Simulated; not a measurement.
# Y4As4Se4, r2SCAN: a self-consistent calculation at fixed positions

Program: an electronic-structure code (development build), plane waves with its own PAW datasets. The cell is a known structure type with other elements put in, then strained and with its atoms displaced. It was generated, and needn't be a real material.

## Input

Lengths are in Å, energies in eV and positions fractional. Keys for the starting density, mixing and convergence are left out.

```yaml
crystal:
  lattice:
    - [6.81688, 0.026968, 0.139233]
    - [0.026968, 6.358528, 0.137778]
    - [0.139233, 0.137778, 6.498355]
  atoms:
    - { symbol: "Y", position: [0.986102, 0.004691, 0.01904] }
    - { symbol: "Y", position: [0.513266, 0.991154, 0.491747] }
    - { symbol: "Y", position: [0.492312, 0.510168, 0.999773] }
    - { symbol: "Y", position: [0.991453, 0.507095, 0.493737] }
    - { symbol: As, position: [0.612672, 0.624777, 0.61943] }
    - { symbol: As, position: [0.89275, 0.384574, 0.133774] }
    - { symbol: As, position: [0.110269, 0.895141, 0.38496] }
    - { symbol: As, position: [0.363747, 0.127533, 0.878395] }
    - { symbol: Se, position: [0.370862, 0.377722, 0.373907] }
    - { symbol: Se, position: [0.12171, 0.616638, 0.860182] }
    - { symbol: Se, position: [0.853305, 0.125012, 0.641996] }
    - { symbol: Se, position: [0.61223, 0.864123, 0.123691] }
kpoints:
  mp_grid: { grid: [3, 3, 3], shift: [0.5, 0.0, 0.5] }
magnetization:
  spin_polarized: false
scf:
  occupations: { method: fermi_dirac, width: 0.013 }
  lower_state_search: "off"
hamiltonian:
  pseudopotentials: { kind: paw }
  xc: r2scan
basis:
  ecutwfc: 500
```

## Result

- Free energy: -56820.1907 eV per cell, -4735.0159 eV per atom (its zero depends on the PAW datasets)
- Energy extrapolated to zero smearing: -56820.1907 eV per cell
- Valence electrons: 168
- k-points at the start of the run: 14
- Spin: not polarised

Electrons near each atom are the smooth valence density's integral over a sphere (radii in Å: Y 1.40, As 1.40, Se 1.40). The spheres may overlap, only waves up to 11 Å⁻¹ are summed, and the values aren't ionic charges.

| Atom | Electrons |
|---|---|
| Y 1 | 9.04 |
| Y 2 | 9.07 |
| Y 3 | 9.05 |
| Y 4 | 9.06 |
| As 5 | 14.22 |
| As 6 | 14.20 |
| As 7 | 14.14 |
| As 8 | 14.05 |
| Se 9 | 15.13 |
| Se 10 | 15.11 |
| Se 11 | 15.14 |
| Se 12 | 15.24 |

Long-wave Fourier components of the smooth valence density, as its integral over the cell times exp(-iG·r), in electrons:

| h k l | d, Å | Re | Im |
|---|---|---|---|
| 1 0 0 | 6.812 | 0.03 | 0.36 |
| 0 0 1 | 6.490 | -1.00 | -0.36 |
| 0 1 0 | 6.354 | -1.02 | 0.64 |
| 1 0 1 | 4.800 | 0.18 | -1.17 |
| 1 1 0 | 4.662 | -2.27 | 1.09 |
| 0 1 1 | 4.640 | -0.17 | 0.40 |
| 1 -1 0 | 4.631 | 1.85 | 6.61 |
| 1 0 -1 | 4.604 | 0.90 | -2.70 |
| 0 1 -1 | 4.447 | -0.16 | 0.78 |
| 1 1 1 | 3.898 | -13.1 | 1.69 |
| 1 -1 -1 | 3.775 | -6.35 | 6.67 |
| 1 -1 1 | 3.764 | -7.00 | -2.30 |
| 1 1 -1 | 3.684 | -5.90 | -6.37 |
| 2 0 0 | 3.406 | 27.0 | 0.88 |

This state isn't known to be the ground state.
